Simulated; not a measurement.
# Ag4Sb2S6, r2SCAN: a self-consistent calculation at fixed positions

Program: an electronic-structure code (development build), plane waves with its own PAW datasets. The cell is a known structure type with other elements put in, at an estimated volume. It was generated, and needn't be a real material.

## Input

Lengths are in Å, energies in eV and positions fractional. Keys for the starting density, mixing and convergence are left out.

```yaml
crystal:
  lattice:
    - [0.0, 6.267664, 0.0]
    - [6.101387, -3.133832, 0.0]
    - [1.069892, 3.133832, -7.156277]
  atoms:
    - { symbol: Ag, position: [0.87773, 0.56934, 0.81388] }
    - { symbol: Ag, position: [0.12227, 0.43066, 0.18612] }
    - { symbol: Ag, position: [0.28174, 0.20058, 0.6371] }
    - { symbol: Ag, position: [0.71826, 0.79942, 0.3629] }
    - { symbol: Sb, position: [0.43522, 0.05449, 0.18405] }
    - { symbol: Sb, position: [0.56478, 0.94551, 0.81595] }
    - { symbol: S, position: [0.7426, 0.0, 0.0] }
    - { symbol: S, position: [0.2574, 0.0, 0.0] }
    - { symbol: S, position: [0.5697, 0.364, 0.2246] }
    - { symbol: S, position: [0.4303, 0.636, 0.7754] }
    - { symbol: S, position: [0.2107, 0.8245, 0.4031] }
    - { symbol: S, position: [0.7893, 0.1755, 0.5969] }
kpoints:
  mp_grid: { grid: [4, 3, 3], shift: [0.5, 0.5, 0.5] }
magnetization:
  spin_polarized: false
scf:
  occupations: { method: fermi_dirac, width: 0.0279 }
  lower_state_search: "off"
hamiltonian:
  pseudopotentials: { kind: paw }
  xc: r2scan
basis:
  ecutwfc: 500
```

## Result

- Free energy: -48832.6186 eV per cell, -4069.3849 eV per atom (its zero depends on the PAW datasets)
- Energy extrapolated to zero smearing: -48832.6150 eV per cell
- Valence electrons: 142
- k-points at the start of the run: 18
- Spin: not polarised

Electrons near each atom are the smooth valence density's integral over a sphere (radii in Å: Ag 1.40, Sb 1.40, S 1.32). The spheres may overlap, only waves up to 11 Å⁻¹ are summed, and the values aren't ionic charges.

| Atom | Electrons |
|---|---|
| Ag 1 | 17.79 |
| Ag 2 | 17.79 |
| Ag 3 | 17.82 |
| Ag 4 | 17.82 |
| Sb 5 | 14.89 |
| Sb 6 | 14.89 |
| S 7 | 6.04 |
| S 8 | 6.04 |
| S 9 | 5.79 |
| S 10 | 5.79 |
| S 11 | 5.78 |
| S 12 | 5.78 |

Long-wave Fourier components of the smooth valence density, as its integral over the cell times exp(-iG·r), in electrons:

| h k l | d, Å | Re | Im |
|---|---|---|---|
| 0 0 1 | 7.156 | 5.03 | 0.00 |
| 0 1 0 | 6.034 | 11.3 | 0.00 |
| 1 0 1 | 5.308 | -5.83 | 0.00 |
| 1 -1 0 | 5.308 | -5.83 | 0.00 |
| 1 0 0 | 5.069 | -11.5 | 0.00 |
| 1 -1 1 | 5.069 | -11.5 | 0.00 |
| 0 1 1 | 4.991 | -2.88 | 0.00 |
| 0 1 -1 | 4.310 | -6.03 | 0.00 |
| 1 0 2 | 3.750 | -35.4 | 0.00 |
| 1 -1 -1 | 3.750 | -35.4 | 0.00 |
| 0 0 2 | 3.578 | -34.6 | 0.00 |
| 1 0 -1 | 3.505 | 6.76 | 0.00 |
| 1 -1 2 | 3.505 | 6.76 | 0.00 |
| 1 1 1 | 3.390 | 6.60 | 0.00 |

This state isn't known to be the ground state.
